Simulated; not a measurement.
# Mg2AlB2, HSE06: a self-consistent calculation at fixed positions

Program: an electronic-structure code (development build), plane waves with its own PAW datasets. The cell is a known structure type with other elements put in, then strained and with its atoms displaced. It was generated, and needn't be a real material.

## Input

Lengths are in Å, energies in eV and positions fractional. Keys for the starting density, mixing and convergence are left out.

```yaml
crystal:
  lattice:
    - [3.154638, 0.00037, 0.050404]
    - [1.576623, -5.777661, 0.087927]
    - [-0.049275, 0.032577, -2.975452]
  atoms:
    - { symbol: Mg, position: [0.136364, 0.711718, 0.006758] }
    - { symbol: Mg, position: [0.855772, 0.28537, 0.996221] }
    - { symbol: Al, position: [0.505442, 0.997024, 0.506047] }
    - { symbol: B, position: [0.70226, 0.593586, 0.513373] }
    - { symbol: B, position: [0.287481, 0.415556, 0.505552] }
kpoints:
  mp_grid: { grid: [4, 2, 4], shift: [0, 0, 0] }
magnetization:
  spin_polarized: false
scf:
  occupations: { method: fermi_dirac }
hamiltonian:
  pseudopotentials: { kind: paw }
  xc: hse06
basis:
  ecutwfc: 420
```

## Result

The hybrid ran on the mesh above. Its free energy and density were then corrected to a 6×3×6 mesh, by adding the change that a PBE run showed between the two meshes.

- Free energy: -4696.0322 eV per cell, -939.2064 eV per atom (its zero depends on the PAW datasets)
- Valence electrons: 29
- k-points at the start of the run: 20
- Spin: not polarised

Electrons near each atom are the smooth valence density's integral over a sphere (radii in Å: Mg 1.40, Al 1.40, B 1.15). The spheres may overlap, only waves up to 11 Å⁻¹ are summed, and the values aren't ionic charges.

| Atom | Electrons |
|---|---|
| Mg 1 | 9.77 |
| Mg 2 | 9.69 |
| Al 3 | 2.37 |
| B 4 | 3.09 |
| B 5 | 3.07 |

Long-wave Fourier components of the smooth valence density, as its integral over the cell times exp(-iG·r), in electrons:

| h k l | d, Å | Re | Im |
|---|---|---|---|
| 0 1 0 | 5.777 | -6.31 | 0.12 |
| 1 0 0 | 3.043 | 7.75 | 0.22 |
| 1 1 0 | 3.042 | 7.23 | 0.31 |
| 0 0 1 | 2.974 | 10.9 | 0.06 |
| 0 2 0 | 2.888 | -10.9 | -0.29 |
| 0 1 -1 | 2.668 | -1.80 | -0.02 |
| 0 1 1 | 2.621 | -1.02 | -0.17 |
| 1 -1 0 | 2.441 | -10.2 | -0.08 |
| 1 2 0 | 2.439 | -10.4 | -0.55 |
| 1 1 -1 | 2.167 | 7.26 | 0.33 |
| 1 0 -1 | 2.155 | 8.25 | 0.30 |
| 1 0 1 | 2.100 | 7.40 | 0.10 |
| 0 2 -1 | 2.095 | -10.8 | -0.28 |
| 1 1 1 | 2.088 | 7.70 | 0.17 |

This state isn't known to be the ground state.
